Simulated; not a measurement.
# Zn2C2O8Ag4, r2SCAN: a self-consistent calculation at fixed positions

Program: an electronic-structure code (development build), plane waves with its own PAW datasets. The cell is a known structure type with other elements put in, then strained and with its atoms displaced. It was generated, and needn't be a real material.

## Input

Lengths are in Å, energies in eV and positions fractional. Keys for the starting density, mixing and convergence are left out.

```yaml
crystal:
  lattice:
    - [6.672224, 0.033618, 0.096483]
    - [0.0265, 5.403907, 0.015]
    - [0.114631, 0.01499, 5.360288]
  atoms:
    - { symbol: Zn, position: [0.005456, 0.18531, 0.988483] }
    - { symbol: Zn, position: [0.501188, 0.808885, 0.493434] }
    - { symbol: C, position: [0.244971, 0.693156, 0.022381] }
    - { symbol: C, position: [0.749749, 0.308376, 0.515034] }
    - { symbol: O, position: [0.706434, 0.589502, 0.430431] }
    - { symbol: O, position: [0.208248, 0.416674, 0.923544] }
    - { symbol: Ag, position: [0.502331, 0.200177, 0.000997] }
    - { symbol: Ag, position: [0.99762, 0.80767, 0.494865] }
    - { symbol: O, position: [0.298025, 0.704087, 0.306021] }
    - { symbol: O, position: [0.798359, 0.303807, 0.797032] }
    - { symbol: Ag, position: [0.750136, 0.701351, 0.998223] }
    - { symbol: Ag, position: [0.243842, 0.297678, 0.505206] }
    - { symbol: O, position: [0.955937, 0.212823, 0.347805] }
    - { symbol: O, position: [0.45509, 0.797775, 0.851649] }
    - { symbol: O, position: [0.562236, 0.141608, 0.44366] }
    - { symbol: O, position: [0.062056, 0.849594, 0.941687] }
kpoints:
  mp_grid: { grid: [3, 4, 4], shift: [0.0, 0.0, 0.0] }
magnetization:
  spin_polarized: false
scf:
  occupations: { method: tetrahedron }
  lower_state_search: "off"
hamiltonian:
  pseudopotentials: { kind: paw }
  xc: r2scan
basis:
  ecutwfc: 500
```

## Result

- Free energy: -42106.2239 eV per cell, -2631.6390 eV per atom (its zero depends on the PAW datasets)
- Valence electrons: 156
- k-points at the start of the run: 26
- Spin: not polarised

Electrons near each atom are the smooth valence density's integral over a sphere (radii in Å: Zn 1.40, C 1.06, O 0.95, Ag 1.40). The spheres may overlap, only waves up to 11 Å⁻¹ are summed, and the values aren't ionic charges.

| Atom | Electrons |
|---|---|
| Zn 1 | 12.30 |
| Zn 2 | 12.52 |
| C 3 | 3.78 |
| C 4 | 3.77 |
| O 5 | 5.71 |
| O 6 | 5.70 |
| Ag 7 | 17.96 |
| Ag 8 | 17.97 |
| O 9 | 5.74 |
| O 10 | 5.74 |
| Ag 11 | 18.02 |
| Ag 12 | 18.02 |
| O 13 | 5.65 |
| O 14 | 5.62 |
| O 15 | 5.69 |
| O 16 | 5.73 |

Long-wave Fourier components of the smooth valence density, as its integral over the cell times exp(-iG·r), in electrons:

| h k l | d, Å | Re | Im |
|---|---|---|---|
| 1 0 0 | 6.668 | 0.71 | 0.20 |
| 0 1 0 | 5.404 | 3.53 | 0.22 |
| 0 0 1 | 5.358 | -0.34 | 0.57 |
| 1 0 1 | 4.252 | -6.59 | 13.7 |
| 1 1 0 | 4.218 | -14.1 | 3.74 |
| 1 -1 0 | 4.178 | 14.5 | -4.11 |
| 1 0 -1 | 4.106 | -3.51 | 13.2 |
| 0 1 1 | 3.815 | 2.40 | -7.44 |
| 0 1 -1 | 3.795 | -3.26 | -6.47 |
| 1 1 1 | 3.358 | 0.51 | -4.15 |
| 2 0 0 | 3.334 | 12.3 | -2.97 |
| 1 -1 1 | 3.325 | -0.91 | -5.15 |
| 1 1 -1 | 3.272 | -1.84 | 0.44 |
| 1 -1 -1 | 3.266 | -1.06 | -3.19 |

This state isn't known to be the ground state.
